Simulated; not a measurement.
# CmAs, r2SCAN: a self-consistent calculation at fixed positions

Program: an electronic-structure code (development build), plane waves with its own PAW datasets. The cell is strained, with displaced atoms. It was generated, and needn't be a real material.

## Input

Lengths are in Å, energies in eV and positions fractional. Keys for the starting density, mixing and convergence are left out.

```yaml
crystal:
  lattice:
    - [-0.037753, 3.011802, 2.995044]
    - [3.008656, -0.015356, 2.972647]
    - [3.004275, 2.985025, -0.010976]
  atoms:
    - { symbol: Cm, position: [0.44617, 0.434318, 0.529583] }
    - { symbol: As, position: [0.929753, 0.056754, 0.065765] }
kpoints:
  mp_grid: { grid: [5, 5, 5], shift: [0.5, 0.0, 0.0] }
magnetization:
  spin_polarized: true
scf:
  occupations: { method: fermi_dirac }
hamiltonian:
  pseudopotentials: { kind: paw }
  xc: r2scan
basis:
  ecutwfc: 500
```

## Result

- Free energy: -21066.5016 eV per cell, -10533.2508 eV per atom (its zero depends on the PAW datasets)
- Energy extrapolated to zero smearing: -21066.5015 eV per cell
- Valence electrons: 33
- k-points at the start of the run: 63
- Spin: collinear
- Total spin moment of the cell: about 7.0 μB

Electrons near each atom are the smooth valence density's integral over a sphere (radii in Å: Cm 1.40, As 1.40). The spheres may overlap, only waves up to 11 Å⁻¹ are summed, and the values aren't ionic charges. The spin moments are the program's own, from other spheres that don't overlap.

| Atom | Electrons | Spin moment, μB |
|---|---|---|
| Cm 1 | 15.38 | 6.58 |
| As 2 | 14.39 | -0.08 |

Long-wave Fourier components of the smooth valence density, as its integral over the cell times exp(-iG·r), in electrons:

| h k l | d, Å | Re | Im |
|---|---|---|---|
| 1 0 0 | 3.505 | -0.25 | 1.14 |
| 0 1 0 | 3.471 | 0.43 | -8.29 |
| 0 0 1 | 3.464 | -0.52 | -2.46 |
| 1 1 1 | 3.447 | 1.32 | -9.43 |
| 0 1 1 | 3.025 | 16.6 | -4.98 |
| 1 0 1 | 3.006 | 19.7 | 1.74 |
| 1 1 0 | 2.989 | 17.0 | 7.31 |
| 1 -1 0 | 2.147 | 11.5 | 5.00 |
| 1 0 -1 | 2.138 | 10.2 | 8.76 |
| 2 1 1 | 2.123 | 11.3 | 5.64 |
| 1 1 2 | 2.118 | 11.2 | -2.85 |
| 0 1 -1 | 2.116 | 12.5 | 3.83 |
| 1 2 1 | 2.115 | 9.19 | 0.25 |
| 1 -1 -1 | 1.834 | -2.39 | 5.44 |

This state isn't known to be the ground state. An open f shell has many self-consistent states, and a run often ends in a higher one.
